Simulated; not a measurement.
# NaCuS2, a composed functional: a self-consistent calculation at fixed positions

Program: an electronic-structure code (development build), plane waves with its own PAW datasets. The cell is a known structure type with other elements put in, at an estimated volume. It was generated, and needn't be a real material.

## Input

Lengths are in Å, energies in eV and positions fractional. Keys for the starting density, mixing and convergence are left out.

```yaml
crystal:
  lattice:
    - [3.52191278, 0.0, 0.0]
    - [-1.76095639, 3.05007275, 0.0]
    - [-1.76095639, 1.01669059, 6.39294384]
  atoms:
    - { symbol: Na, position: [0.5, 0.5, 0.5] }
    - { symbol: Cu, position: [0.0, 0.0, 0.0] }
    - { symbol: S, position: [0.2667, 0.7333, 0.8001] }
    - { symbol: S, position: [0.7333, 0.2667, 0.1999] }
kpoints:
  mp_grid: { grid: [6, 6, 3], shift: [0.0, 0.0, 0.0] }
magnetization:
  spin_polarized: false
scf:
  occupations: { method: tetrahedron }
  lower_state_search: "off"
hamiltonian:
  pseudopotentials: { kind: paw }
  xc:
    exchange: { pbe: { weight: 1.0, kappa: 1.04, mu: 0.1393 } }
    correlation: pbesol
basis:
  ecutwfc: 420
```

## Result

- Free energy: -9855.0172 eV per cell, -2463.7543 eV per atom (its zero depends on the PAW datasets)
- Valence electrons: 40
- k-points at the start of the run: 34
- Spin: not polarised

Electrons near each atom are the smooth valence density's integral over a sphere (radii in Å: Na 1.40, Cu 1.40, S 1.32). The spheres may overlap, only waves up to 11 Å⁻¹ are summed, and the values aren't ionic charges.

| Atom | Electrons |
|---|---|
| Na 1 | 8.38 |
| Cu 2 | 18.70 |
| S 3 | 5.29 |
| S 4 | 5.29 |

Long-wave Fourier components of the smooth valence density, as its integral over the cell times exp(-iG·r), in electrons:

| h k l | d, Å | Re | Im |
|---|---|---|---|
| 0 0 1 | 6.393 | 12.6 | 0.00 |
| 0 0 2 | 3.196 | 17.0 | 0.00 |
| 0 1 0 | 3.012 | 7.30 | 0.00 |
| 1 0 0 | 3.012 | 7.30 | 0.00 |
| 1 -1 -1 | 3.012 | 7.30 | 0.00 |
| 1 0 -1 | 2.907 | 16.0 | 0.00 |
| 1 -1 0 | 2.907 | 16.0 | 0.00 |
| 0 1 1 | 2.907 | 16.0 | 0.00 |
| 0 1 -1 | 2.574 | 23.1 | 0.00 |
| 1 0 1 | 2.574 | 23.1 | 0.00 |
| 1 -1 -2 | 2.574 | 23.1 | 0.00 |
| 1 0 -2 | 2.387 | 5.34 | 0.00 |
| 1 -1 1 | 2.387 | 5.34 | 0.00 |
| 0 1 2 | 2.387 | 5.34 | 0.00 |

This state isn't known to be the ground state.
